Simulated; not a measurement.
# LuH4, a composed functional: a self-consistent calculation at fixed positions

Program: an electronic-structure code (development build), plane waves with its own PAW datasets. The system is an isolated atom, molecule or cluster in a periodic box.

## Input

Lengths are in Å, energies in eV and positions fractional. Keys for the starting density, mixing and convergence are left out.

```yaml
crystal:
  lattice:
    - [10.983688, 0.0, 0.0]
    - [0.0, 10.42735, 0.0]
    - [0.0, 0.0, 11.771438]
  atoms:
    - { symbol: Lu, position: [0.505931816, 0.4973209, 0.497611388], spin: 1.0 }
    - { symbol: H, position: [0.355214071, 0.600807466, 0.570366612] }
    - { symbol: H, position: [0.492259428, 0.629090031, 0.35353682] }
    - { symbol: H, position: [0.644785929, 0.396967454, 0.414056611] }
    - { symbol: H, position: [0.521115118, 0.370909969, 0.64646318] }
kpoints:
  mp_grid: { grid: [1, 1, 1], shift: [0, 0, 0] }
magnetization:
  spin_polarized: true
scf:
  occupations: { method: gaussian, width: 0.013 }
hamiltonian:
  pseudopotentials: { kind: paw }
  xc:
    exchange: pbe
    correlation: pbe
    exx: { coeff: 0.484, omega: 0.158 }
basis:
  ecutwfc: 420
```

## Result

- Free energy: -14790.5932 eV per cell, -2958.1186 eV per atom (its zero depends on the PAW datasets)
- Valence electrons: 29
- k-points at the start of the run: 1
- Spin: collinear
- Total spin moment of the cell: about 1.0 μB

Electrons near each atom are the smooth valence density's integral over a sphere (radii in Å: Lu 1.40, H 0.66). The spheres may overlap, only waves up to 11 Å⁻¹ are summed, and the values aren't ionic charges. The spin moments are the program's own, from other spheres that don't overlap.

| Atom | Electrons | Spin moment, μB |
|---|---|---|
| Lu 1 | 22.59 | -0.01 |
| H 2 | 0.59 | 0.12 |
| H 3 | 0.53 | 0.40 |
| H 4 | 0.62 | 0.05 |
| H 5 | 0.56 | 0.26 |

Long-wave Fourier components of the smooth valence density, as its integral over the cell times exp(-iG·r), in electrons:

| h k l | d, Å | Re | Im |
|---|---|---|---|
| 0 0 1 | 11.771 | -27.0 | -0.42 |
| 1 0 0 | 10.984 | -27.0 | 0.99 |
| 0 1 0 | 10.427 | -26.7 | -0.49 |
| 1 0 1 | 8.031 | 26.1 | -0.51 |
| 1 0 -1 | 8.031 | 24.4 | -1.23 |
| 0 1 1 | 7.805 | 25.8 | 0.80 |
| 0 1 -1 | 7.805 | 24.6 | 0.01 |
| 1 1 0 | 7.562 | 26.6 | -0.47 |
| 1 -1 0 | 7.562 | 23.7 | -1.36 |
| 1 1 1 | 6.362 | -26.5 | 0.07 |
| 1 1 -1 | 6.362 | -23.5 | 0.80 |
| 1 -1 1 | 6.362 | -22.4 | 0.88 |
| 1 -1 -1 | 6.362 | -22.7 | 1.55 |
| 0 0 2 | 5.886 | 22.4 | 0.75 |

This state isn't known to be the ground state.
